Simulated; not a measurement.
# Sr4Pt4Al2, a composed functional: a self-consistent calculation at fixed positions

Program: an electronic-structure code (development build), plane waves with its own PAW datasets. The cell is a known structure type with other elements put in, then strained and with its atoms displaced. It was generated, and needn't be a real material.

## Input

Lengths are in Å, energies in eV and positions fractional. Keys for the starting density, mixing and convergence are left out.

```yaml
crystal:
  lattice:
    - [-5.405055, 0.001663, 3.137025]
    - [5.404321, -0.001075, 3.13576]
    - [-0.002415, 8.089402, 3.137152]
  atoms:
    - { symbol: Sr, position: [0.322251, 0.659349, 0.093691] }
    - { symbol: Sr, position: [0.769436, 0.39481, 0.867408] }
    - { symbol: Sr, position: [0.417127, 0.591259, 0.600985] }
    - { symbol: Sr, position: [0.187506, 0.023473, 0.383944] }
    - { symbol: Pt, position: [0.761057, 0.102571, 0.257853] }
    - { symbol: Pt, position: [0.316578, 0.949566, 0.757743] }
    - { symbol: Pt, position: [0.802856, 0.984824, 0.748393] }
    - { symbol: Pt, position: [0.746682, 0.548053, 0.237571] }
    - { symbol: Al, position: [0.981783, 0.0104, 0.01985] }
    - { symbol: Al, position: [0.761461, 0.236924, 0.49329] }
kpoints:
  mp_grid: { grid: [4, 4, 3], shift: [0.5, 0.5, 0.5] }
magnetization:
  spin_polarized: false
scf:
  occupations: { method: fermi_dirac }
  lower_state_search: "off"
hamiltonian:
  pseudopotentials: { kind: paw }
  xc: { exchange: { rpbe: 0.78, rpw86: 0.22 }, correlation: lda }
basis:
  ecutwfc: 420
```

## Result

- Free energy: -66092.8275 eV per cell, -6609.2828 eV per atom (its zero depends on the PAW datasets)
- Energy extrapolated to zero smearing: -66092.7419 eV per cell
- Valence electrons: 118
- k-points at the start of the run: 24
- Spin: not polarised

Electrons near each atom are the smooth valence density's integral over a sphere (radii in Å: Sr 1.40, Pt 1.40, Al 1.40). The spheres may overlap, only waves up to 11 Å⁻¹ are summed, and the values aren't ionic charges.

| Atom | Electrons |
|---|---|
| Sr 1 | 8.04 |
| Sr 2 | 8.05 |
| Sr 3 | 8.05 |
| Sr 4 | 8.03 |
| Pt 5 | 17.06 |
| Pt 6 | 16.91 |
| Pt 7 | 16.95 |
| Pt 8 | 16.94 |
| Al 9 | 2.01 |
| Al 10 | 2.25 |

Long-wave Fourier components of the smooth valence density, as its integral over the cell times exp(-iG·r), in electrons:

| h k l | d, Å | Re | Im |
|---|---|---|---|
| 0 0 1 | 8.089 | 0.73 | 0.63 |
| 1 -1 0 | 5.405 | -9.32 | 2.88 |
| 1 0 1 | 5.145 | 20.8 | 0.07 |
| 1 0 0 | 5.144 | -4.40 | 23.1 |
| 0 1 0 | 5.144 | 20.5 | 4.29 |
| 0 1 1 | 5.143 | -14.4 | 23.5 |
| 1 -1 1 | 4.495 | -12.6 | -3.88 |
| 1 -1 -1 | 4.493 | -3.39 | 1.43 |
| 0 0 2 | 4.045 | -47.4 | 0.77 |
| 1 0 2 | 3.826 | -6.89 | -20.0 |
| 0 1 -1 | 3.825 | 0.22 | -17.4 |
| 0 1 2 | 3.824 | -10.9 | 13.1 |
| 1 0 -1 | 3.824 | -15.4 | 9.00 |
| 1 -1 2 | 3.239 | 20.4 | -0.82 |

This state isn't known to be the ground state.
